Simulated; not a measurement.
# Pb4As4Na4, r2SCAN: a self-consistent calculation at fixed positions

Program: an electronic-structure code (development build), plane waves with its own PAW datasets. The cell is a known structure type with other elements put in, at an estimated volume. It was generated, and needn't be a real material.

## Input

Lengths are in Å, energies in eV and positions fractional. Keys for the starting density, mixing and convergence are left out.

```yaml
crystal:
  lattice:
    - [7.729649, 0.0, 0.0]
    - [0.0, 4.561677, 0.0]
    - [0.0, 0.0, 8.207141]
  atoms:
    - { symbol: Pb, position: [0.3498, 0.75, 0.0745] }
    - { symbol: Pb, position: [0.1502, 0.25, 0.5745] }
    - { symbol: Pb, position: [0.8498, 0.75, 0.4255] }
    - { symbol: Pb, position: [0.6502, 0.25, 0.9255] }
    - { symbol: As, position: [0.7209, 0.75, 0.1092] }
    - { symbol: As, position: [0.7791, 0.25, 0.6092] }
    - { symbol: As, position: [0.2209, 0.75, 0.3908] }
    - { symbol: As, position: [0.2791, 0.25, 0.8908] }
    - { symbol: Na, position: [0.4839, 0.75, 0.6732] }
    - { symbol: Na, position: [0.0161, 0.25, 0.1732] }
    - { symbol: Na, position: [0.9839, 0.75, 0.8268] }
    - { symbol: Na, position: [0.5161, 0.25, 0.3268] }
kpoints:
  mp_grid: { grid: [3, 4, 3], shift: [0.0, 0.0, 0.0] }
magnetization:
  spin_polarized: false
scf:
  occupations: { method: fermi_dirac }
  lower_state_search: "off"
hamiltonian:
  pseudopotentials: { kind: paw }
  xc: r2scan
basis:
  ecutwfc: 500
```

## Result

- Free energy: -73098.2646 eV per cell, -6091.5220 eV per atom (its zero depends on the PAW datasets)
- Energy extrapolated to zero smearing: -73098.2240 eV per cell
- Valence electrons: 152
- k-points at the start of the run: 12
- Spin: not polarised

Electrons near each atom are the smooth valence density's integral over a sphere (radii in Å: Pb 1.40, As 1.40, Na 1.40). The spheres may overlap, only waves up to 11 Å⁻¹ are summed, and the values aren't ionic charges.

| Atom | Electrons |
|---|---|
| Pb 1 | 12.13 |
| Pb 2 | 12.13 |
| Pb 3 | 12.13 |
| Pb 4 | 12.13 |
| As 5 | 14.12 |
| As 6 | 14.12 |
| As 7 | 14.12 |
| As 8 | 14.12 |
| Na 9 | 8.25 |
| Na 10 | 8.25 |
| Na 11 | 8.25 |
| Na 12 | 8.25 |

Long-wave Fourier components of the smooth valence density, as its integral over the cell times exp(-iG·r), in electrons:

| h k l | d, Å | Re | Im |
|---|---|---|---|
| 1 0 1 | 5.627 | -16.6 | 0.00 |
| 1 0 -1 | 5.627 | -16.6 | 0.00 |
| 0 0 2 | 4.104 | 15.6 | 0.00 |
| 0 1 1 | 3.987 | 21.3 | 0.00 |
| 0 1 -1 | 3.987 | -21.3 | 0.00 |
| 2 0 0 | 3.865 | -26.9 | 0.00 |
| 1 0 2 | 3.624 | 18.1 | 0.00 |
| 1 0 -2 | 3.624 | -18.1 | 0.00 |
| 1 1 1 | 3.543 | -10.1 | 0.00 |
| 1 1 -1 | 3.543 | -10.1 | 0.00 |
| 1 -1 1 | 3.543 | 10.1 | 0.00 |
| 1 -1 -1 | 3.543 | 10.1 | 0.00 |
| 2 0 1 | 3.497 | -0.28 | 0.00 |
| 2 0 -1 | 3.497 | 0.28 | 0.00 |

This state isn't known to be the ground state.
